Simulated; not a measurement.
# Pb2Cu2F8, r2SCAN: a self-consistent calculation at fixed positions

Program: an electronic-structure code (development build), plane waves with its own PAW datasets. The cell is a known structure type with other elements put in, at an estimated volume. It was generated, and needn't be a real material.

## Input

Lengths are in Å, energies in eV and positions fractional. Keys for the starting density, mixing and convergence are left out.

```yaml
crystal:
  lattice:
    - [0.0, 5.551548, 0.0]
    - [5.551548, 0.0, 0.0]
    - [2.775774, 2.775774, -5.376499]
  atoms:
    - { symbol: Pb, position: [0.25, 0.25, 0.5] }
    - { symbol: Pb, position: [0.75, 0.75, 0.5] }
    - { symbol: Cu, position: [0.5, 0.0, 0.0] }
    - { symbol: Cu, position: [0.0, 0.5, 0.0] }
    - { symbol: F, position: [0.8101, 0.3101, 0.746] }
    - { symbol: F, position: [0.3101, 0.4439, 0.746] }
    - { symbol: F, position: [0.4439, 0.9439, 0.746] }
    - { symbol: F, position: [0.9439, 0.8101, 0.746] }
    - { symbol: F, position: [0.6899, 0.5561, 0.254] }
    - { symbol: F, position: [0.1899, 0.6899, 0.254] }
    - { symbol: F, position: [0.0561, 0.1899, 0.254] }
    - { symbol: F, position: [0.5561, 0.0561, 0.254] }
kpoints:
  mp_grid: { grid: [4, 4, 4], shift: [0.0, 0.0, 0.0] }
magnetization:
  spin_polarized: false
scf:
  occupations: { method: fermi_dirac }
  lower_state_search: "off"
hamiltonian:
  pseudopotentials: { kind: paw }
  xc: r2scan
basis:
  ecutwfc: 500
```

## Result

- Free energy: -43583.8845 eV per cell, -3631.9904 eV per atom (its zero depends on the PAW datasets)
- Energy extrapolated to zero smearing: -43583.7653 eV per cell
- Valence electrons: 122
- k-points at the start of the run: 13
- Spin: not polarised

Electrons near each atom are the smooth valence density's integral over a sphere (radii in Å: Pb 1.40, Cu 1.40, F 0.96). The spheres may overlap, only waves up to 11 Å⁻¹ are summed, and the values aren't ionic charges.

| Atom | Electrons |
|---|---|
| Pb 1 | 11.79 |
| Pb 2 | 11.79 |
| Cu 3 | 18.51 |
| Cu 4 | 18.51 |
| F 5 | 6.72 |
| F 6 | 6.72 |
| F 7 | 6.72 |
| F 8 | 6.72 |
| F 9 | 6.72 |
| F 10 | 6.72 |
| F 11 | 6.72 |
| F 12 | 6.72 |

Long-wave Fourier components of the smooth valence density, as its integral over the cell times exp(-iG·r), in electrons:

| h k l | d, Å | Re | Im |
|---|---|---|---|
| 0 0 1 | 5.377 | 10.9 | 0.00 |
| 1 1 1 | 3.925 | -21.4 | 0.00 |
| 1 -1 0 | 3.925 | -21.4 | 0.00 |
| 1 1 0 | 3.170 | -45.1 | 0.00 |
| 1 1 2 | 3.170 | -45.1 | 0.00 |
| 1 -1 1 | 3.170 | -45.1 | 0.00 |
| 1 -1 -1 | 3.170 | -45.1 | 0.00 |
| 0 2 1 | 2.776 | 13.6 | 0.00 |
| 2 0 1 | 2.776 | 13.6 | 0.00 |
| 0 0 2 | 2.688 | -0.41 | 0.00 |
| 0 2 0 | 2.466 | 14.8 | 0.00 |
| 0 2 2 | 2.466 | 14.8 | 0.00 |
| 2 0 0 | 2.466 | 14.8 | 0.00 |
| 2 0 2 | 2.466 | 14.8 | 0.00 |

This state isn't known to be the ground state.
